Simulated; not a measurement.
# Na6O5Pb, PBE: a self-consistent calculation at fixed positions

Program: an electronic-structure code (development build), plane waves with its own PAW datasets. The cell matches entry 1528145 of the Crystallography Open Database, at 1.011 times its volume per atom.

## Input

Lengths are in Å, energies in eV and positions fractional. Keys for the starting density, mixing and convergence are left out.

```yaml
crystal:
  lattice:
    - [0.0, 0.0, 5.564853]
    - [3.867297, -3.867297, 2.782427]
    - [3.867297, 3.867297, -2.782427]
  atoms:
    - { symbol: Na, position: [0.283, 0.0, 0.586] }
    - { symbol: Na, position: [0.283, 0.414, 0.0] }
    - { symbol: Na, position: [0.697, 0.0, 0.414] }
    - { symbol: Na, position: [0.697, 0.586, 0.0] }
    - { symbol: O, position: [0.0, 0.272, 0.272] }
    - { symbol: O, position: [0.272, 0.728, 0.272] }
    - { symbol: O, position: [0.0, 0.728, 0.728] }
    - { symbol: O, position: [0.728, 0.272, 0.728] }
    - { symbol: O, position: [0.45, 0.0, 0.0] }
    - { symbol: Na, position: [0.75, 0.5, 0.5] }
    - { symbol: Na, position: [0.25, 0.5, 0.5] }
    - { symbol: Pb, position: [0.06, 0.0, 0.0] }
kpoints:
  mp_grid: { grid: [4, 4, 4], shift: [0.0, 0.5, 0.5] }
magnetization:
  spin_polarized: false
scf:
  occupations: { method: fermi_dirac }
  lower_state_search: "off"
hamiltonian:
  pseudopotentials: { kind: paw }
  xc: pbe
basis:
  ecutwfc: 420
```

## Result

- Free energy: -23664.1730 eV per cell, -1972.0144 eV per atom (its zero depends on the PAW datasets)
- Energy extrapolated to zero smearing: -23664.1730 eV per cell
- Valence electrons: 98
- k-points at the start of the run: 11
- Spin: not polarised

Electrons near each atom are the smooth valence density's integral over a sphere (radii in Å: Na 1.40, O 0.95, Pb 1.40). The spheres may overlap, only waves up to 11 Å⁻¹ are summed, and the values aren't ionic charges.

| Atom | Electrons |
|---|---|
| Na 1 | 8.48 |
| Na 2 | 8.48 |
| Na 3 | 8.48 |
| Na 4 | 8.48 |
| O 5 | 5.64 |
| O 6 | 5.64 |
| O 7 | 5.64 |
| O 8 | 5.64 |
| O 9 | 5.62 |
| Na 10 | 8.62 |
| Na 11 | 8.62 |
| Pb 12 | 12.27 |

Long-wave Fourier components of the smooth valence density, as the integral over the cell of the density times exp(-iG·r), in electrons:

| h k l | d, Å | Re | Im |
|---|---|---|---|
| 0 0 1 | 5.469 | 0.03 | 0.00 |
| 0 1 0 | 5.469 | 0.03 | 0.00 |
| 1 0 0 | 4.517 | 5.55 | -5.93 |
| 1 0 -1 | 4.517 | 5.55 | -5.93 |
| 1 1 0 | 4.517 | 5.55 | -5.93 |
| 1 1 -1 | 4.517 | 5.55 | -5.93 |
| 0 1 1 | 3.867 | 4.42 | 0.00 |
| 0 1 -1 | 3.867 | 4.42 | 0.00 |
| 1 0 1 | 2.938 | -1.55 | -3.70 |
| 1 0 -2 | 2.938 | -1.55 | -3.70 |
| 1 1 1 | 2.938 | -1.55 | -3.70 |
| 1 1 -2 | 2.938 | -1.55 | -3.70 |
| 1 2 0 | 2.938 | -1.55 | -3.70 |
| 1 2 -1 | 2.938 | -1.55 | -3.70 |

This state isn't known to be the ground state.
